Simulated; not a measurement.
# Cl12Pt2Mg2, r2SCAN: a self-consistent calculation at fixed positions

Program: an electronic-structure code (development build), plane waves with its own PAW datasets. The cell is a known structure type with other elements put in, then strained and with its atoms displaced. It was generated, and needn't be a real material.

## Input

Lengths are in Å, energies in eV and positions fractional. Keys for the starting density, mixing and convergence are left out.

```yaml
crystal:
  lattice:
    - [0.015477, 5.853034, 0.054343]
    - [5.621949, -2.911721, 0.001524]
    - [3.166677, 2.831982, -11.324663]
  atoms:
    - { symbol: Cl, position: [0.79529, 0.775292, 0.889301] }
    - { symbol: Cl, position: [0.92824, 0.711582, 0.602199] }
    - { symbol: Cl, position: [0.203436, 0.237098, 0.111298] }
    - { symbol: Cl, position: [0.030456, 0.223765, 0.408914] }
    - { symbol: Cl, position: [0.394216, 0.233863, 0.838958] }
    - { symbol: Cl, position: [0.997969, 0.320574, 0.6551] }
    - { symbol: Cl, position: [0.631209, 0.779305, 0.15937] }
    - { symbol: Cl, position: [0.042194, 0.724207, 0.33393] }
    - { symbol: Pt, position: [0.352819, 0.741241, 0.743566] }
    - { symbol: Pt, position: [0.629928, 0.227559, 0.239597] }
    - { symbol: Mg, position: [0.974806, 0.966873, 0.004987] }
    - { symbol: Mg, position: [0.98461, 0.472111, 0.517942] }
    - { symbol: Cl, position: [0.830031, 0.213167, 0.942977] }
    - { symbol: Cl, position: [0.530707, 0.27325, 0.539728] }
    - { symbol: Cl, position: [0.163986, 0.759902, 0.045523] }
    - { symbol: Cl, position: [0.412592, 0.727059, 0.464575] }
kpoints:
  mp_grid: { grid: [4, 4, 2], shift: [0.5, 0.5, 0.5] }
magnetization:
  spin_polarized: false
scf:
  occupations: { method: fermi_dirac }
  lower_state_search: "off"
hamiltonian:
  pseudopotentials: { kind: paw }
  xc: r2scan
basis:
  ecutwfc: 500
```

## Result

- Free energy: -41924.3244 eV per cell, -2620.2703 eV per atom (its zero depends on the PAW datasets)
- Energy extrapolated to zero smearing: -41923.7893 eV per cell
- Valence electrons: 140
- k-points at the start of the run: 16
- Spin: not polarised

Electrons near each atom are the smooth valence density's integral over a sphere (radii in Å: Cl 1.28, Pt 1.40, Mg 1.40). The spheres may overlap, only waves up to 11 Å⁻¹ are summed, and the values aren't ionic charges.

| Atom | Electrons |
|---|---|
| Cl 1 | 6.15 |
| Cl 2 | 6.18 |
| Cl 3 | 6.06 |
| Cl 4 | 6.10 |
| Cl 5 | 6.04 |
| Cl 6 | 6.33 |
| Cl 7 | 6.15 |
| Cl 8 | 6.04 |
| Pt 9 | 16.24 |
| Pt 10 | 16.22 |
| Mg 11 | 10.26 |
| Mg 12 | 11.02 |
| Cl 13 | 6.10 |
| Cl 14 | 6.09 |
| Cl 15 | 6.14 |
| Cl 16 | 6.13 |

Long-wave Fourier components of the smooth valence density, as its integral over the cell times exp(-iG·r), in electrons:

| h k l | d, Å | Re | Im |
|---|---|---|---|
| 0 0 1 | 11.366 | -0.52 | 1.57 |
| 0 0 2 | 5.683 | 2.58 | -6.03 |
| 0 1 1 | 5.495 | 5.86 | -4.17 |
| 0 1 0 | 5.431 | 0.43 | 0.82 |
| 1 0 1 | 5.168 | 13.2 | 4.70 |
| 1 -1 0 | 5.163 | -18.9 | 1.34 |
| 1 0 0 | 4.929 | 9.55 | 0.03 |
| 1 -1 1 | 4.861 | 11.1 | -2.02 |
| 0 1 2 | 4.574 | -0.05 | 4.51 |
| 1 -1 -1 | 4.556 | 32.4 | -0.36 |
| 1 0 2 | 4.508 | 30.3 | 1.48 |
| 0 1 -1 | 4.465 | 40.1 | 8.26 |
| 1 0 -1 | 4.071 | -14.9 | 2.02 |
| 1 -1 2 | 3.996 | 15.0 | 3.71 |

This state isn't known to be the ground state.
